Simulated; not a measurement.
# Ge8Li4Ca4, BLYP: a self-consistent calculation at fixed positions

Program: an electronic-structure code (development build), plane waves with its own PAW datasets. The cell is a known structure type with other elements put in, at an estimated volume, with no exact symmetry. It was generated, and needn't be a real material.

## Input

Lengths are in Å, energies in eV and positions fractional. Keys for the starting density, mixing and convergence are left out.

```yaml
crystal:
  lattice:
    - [7.93452873, 0.15089757, 0.14794945]
    - [0.07348487, 3.97525211, 0.04440395]
    - [0.19744906, 0.12168755, 10.87357331]
  atoms:
    - { symbol: Ge, position: [0.645985, 0.308811, 0.676964] }
    - { symbol: Ge, position: [0.864422, 0.756188, 0.149147] }
    - { symbol: Ge, position: [0.129273, 0.217771, 0.845279] }
    - { symbol: Ge, position: [0.346046, 0.77347, 0.324275] }
    - { symbol: Li, position: [0.988435, 0.207197, 0.614991] }
    - { symbol: Li, position: [0.495607, 0.735034, 0.104229] }
    - { symbol: Li, position: [0.523432, 0.234671, 0.866125] }
    - { symbol: Li, position: [0.995814, 0.735315, 0.368039] }
    - { symbol: Ge, position: [0.239722, 0.273925, 0.432725] }
    - { symbol: Ge, position: [0.261422, 0.653561, 0.931223] }
    - { symbol: Ge, position: [0.74261, 0.231207, 0.052094] }
    - { symbol: Ge, position: [0.760632, 0.752227, 0.569129] }
    - { symbol: Ca, position: [0.097176, 0.266756, 0.136379] }
    - { symbol: Ca, position: [0.378859, 0.769724, 0.617044] }
    - { symbol: Ca, position: [0.642791, 0.206565, 0.343537] }
    - { symbol: Ca, position: [0.866768, 0.748059, 0.853851] }
kpoints:
  mp_grid: { grid: [3, 5, 2], shift: [0.0, 0.0, 0.5] }
magnetization:
  spin_polarized: false
scf:
  occupations: { method: methfessel_paxton, width: 0.2922 }
  lower_state_search: "off"
hamiltonian:
  pseudopotentials: { kind: paw }
  xc: blyp
basis:
  ecutwfc: 420
```

## Result

- Free energy: -42558.3297 eV per cell, -2659.8956 eV per atom (its zero depends on the PAW datasets)
- Energy extrapolated to zero smearing: -42558.3227 eV per cell
- Valence electrons: 164
- k-points at the start of the run: 15
- Spin: not polarised

Electrons near each atom are the smooth valence density's integral over a sphere (radii in Å: Ge 1.40, Li 1.40, Ca 1.40). The spheres may overlap, only waves up to 11 Å⁻¹ are summed, and the values aren't ionic charges.

| Atom | Electrons |
|---|---|
| Ge 1 | 13.18 |
| Ge 2 | 13.20 |
| Ge 3 | 13.12 |
| Ge 4 | 13.08 |
| Li 5 | 2.65 |
| Li 6 | 2.63 |
| Li 7 | 2.86 |
| Li 8 | 2.68 |
| Ge 9 | 13.06 |
| Ge 10 | 13.06 |
| Ge 11 | 13.10 |
| Ge 12 | 13.08 |
| Ca 13 | 8.59 |
| Ca 14 | 8.48 |
| Ca 15 | 8.44 |
| Ca 16 | 8.52 |

Long-wave Fourier components of the smooth valence density, as its integral over the cell times exp(-iG·r), in electrons:

| h k l | d, Å | Re | Im |
|---|---|---|---|
| 0 0 1 | 10.866 | 3.83 | 0.81 |
| 1 0 0 | 7.926 | 3.73 | 2.91 |
| 1 0 1 | 6.517 | 17.9 | 1.43 |
| 1 0 -1 | 6.296 | 25.6 | 3.75 |
| 0 0 2 | 5.433 | 5.86 | 0.76 |
| 1 0 2 | 4.559 | 46.9 | -1.66 |
| 1 0 -2 | 4.408 | -42.7 | -1.50 |
| 0 1 0 | 3.973 | -4.09 | -0.62 |
| 2 0 0 | 3.963 | -43.9 | 0.68 |
| 2 0 1 | 3.768 | 17.7 | -1.55 |
| 0 1 1 | 3.757 | 3.23 | -8.87 |
| 0 1 -1 | 3.706 | -9.31 | 2.07 |
| 2 0 -1 | 3.681 | -11.5 | -0.92 |
| 0 0 3 | 3.622 | 2.25 | 2.84 |

This state isn't known to be the ground state.
